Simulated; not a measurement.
# In4S8Zn2, PBE: a self-consistent calculation at fixed positions

Program: an electronic-structure code (development build), plane waves with its own PAW datasets. The cell is a known structure type with other elements put in, at an estimated volume, with no exact symmetry. It was generated, and needn't be a real material.

## Input

Lengths are in Å, energies in eV and positions fractional. Keys for the starting density, mixing and convergence are left out.

```yaml
crystal:
  lattice:
    - [3.93454531, 0.07184327, 0.06302427]
    - [-1.90505415, 3.19908724, 0.02515183]
    - [0.4040099, 0.41942969, 25.07275173]
  atoms:
    - { symbol: In, position: [0.981901, 0.014726, 0.251194] }
    - { symbol: In, position: [0.973576, 0.988743, 0.745321] }
    - { symbol: S, position: [0.311076, 0.705692, 0.19997] }
    - { symbol: S, position: [0.674307, 0.327789, 0.80148] }
    - { symbol: Zn, position: [0.296563, 0.643353, 0.596476] }
    - { symbol: Zn, position: [0.673715, 0.353833, 0.407182] }
    - { symbol: S, position: [0.348569, 0.669036, 0.935362] }
    - { symbol: S, position: [0.670567, 0.353582, 0.063048] }
    - { symbol: In, position: [0.307283, 0.649957, 0.09303] }
    - { symbol: In, position: [0.69688, 0.3582, 0.909646] }
    - { symbol: S, position: [0.316601, 0.652461, 0.690686] }
    - { symbol: S, position: [0.667917, 0.306085, 0.306601] }
    - { symbol: S, position: [0.340821, 0.67046, 0.436865] }
    - { symbol: S, position: [0.656723, 0.36742, 0.559612] }
kpoints:
  mp_grid: { grid: [5, 6, 1], shift: [0.5, 0.0, 0.5] }
magnetization:
  spin_polarized: false
scf:
  occupations: { method: fermi_dirac, width: 0.0752 }
hamiltonian:
  pseudopotentials: { kind: paw }
  xc: pbe
basis:
  ecutwfc: 420
```

## Result

- Free energy: -36250.8933 eV per cell, -2589.3495 eV per atom (its zero depends on the PAW datasets)
- Energy extrapolated to zero smearing: -36250.8489 eV per cell
- Valence electrons: 124
- k-points at the start of the run: 16
- Spin: not polarised

Electrons near each atom are the smooth valence density's integral over a sphere (radii in Å: In 1.40, S 1.32, Zn 1.40). The spheres may overlap, only waves up to 11 Å⁻¹ are summed, and the values aren't ionic charges.

| Atom | Electrons |
|---|---|
| In 1 | 11.53 |
| In 2 | 11.48 |
| S 3 | 5.39 |
| S 4 | 5.35 |
| Zn 5 | 11.30 |
| Zn 6 | 11.34 |
| S 7 | 5.64 |
| S 8 | 5.58 |
| In 9 | 11.72 |
| In 10 | 11.78 |
| S 11 | 5.37 |
| S 12 | 5.35 |
| S 13 | 5.30 |
| S 14 | 5.23 |

Long-wave Fourier components of the smooth valence density, as its integral over the cell times exp(-iG·r), in electrons:

| h k l | d, Å | Re | Im |
|---|---|---|---|
| 0 0 1 | 25.052 | 0.69 | -0.08 |
| 0 0 2 | 12.526 | -7.67 | -0.70 |
| 0 0 3 | 8.351 | 2.59 | 0.25 |
| 0 0 4 | 6.263 | -4.28 | 2.11 |
| 0 0 5 | 5.011 | -1.73 | -0.93 |
| 0 0 6 | 4.175 | -58.0 | 0.56 |
| 0 0 7 | 3.579 | -0.88 | 0.69 |
| 1 0 0 | 3.415 | -8.46 | 1.67 |
| 1 0 1 | 3.404 | 0.98 | 1.58 |
| 1 0 -1 | 3.363 | 0.47 | 0.01 |
| 1 0 2 | 3.333 | -50.2 | -3.58 |
| 1 -1 0 | 3.305 | -14.2 | 0.95 |
| 1 -1 1 | 3.281 | -1.54 | 1.20 |
| 1 -1 -1 | 3.273 | -0.10 | -0.39 |

This state isn't known to be the ground state.
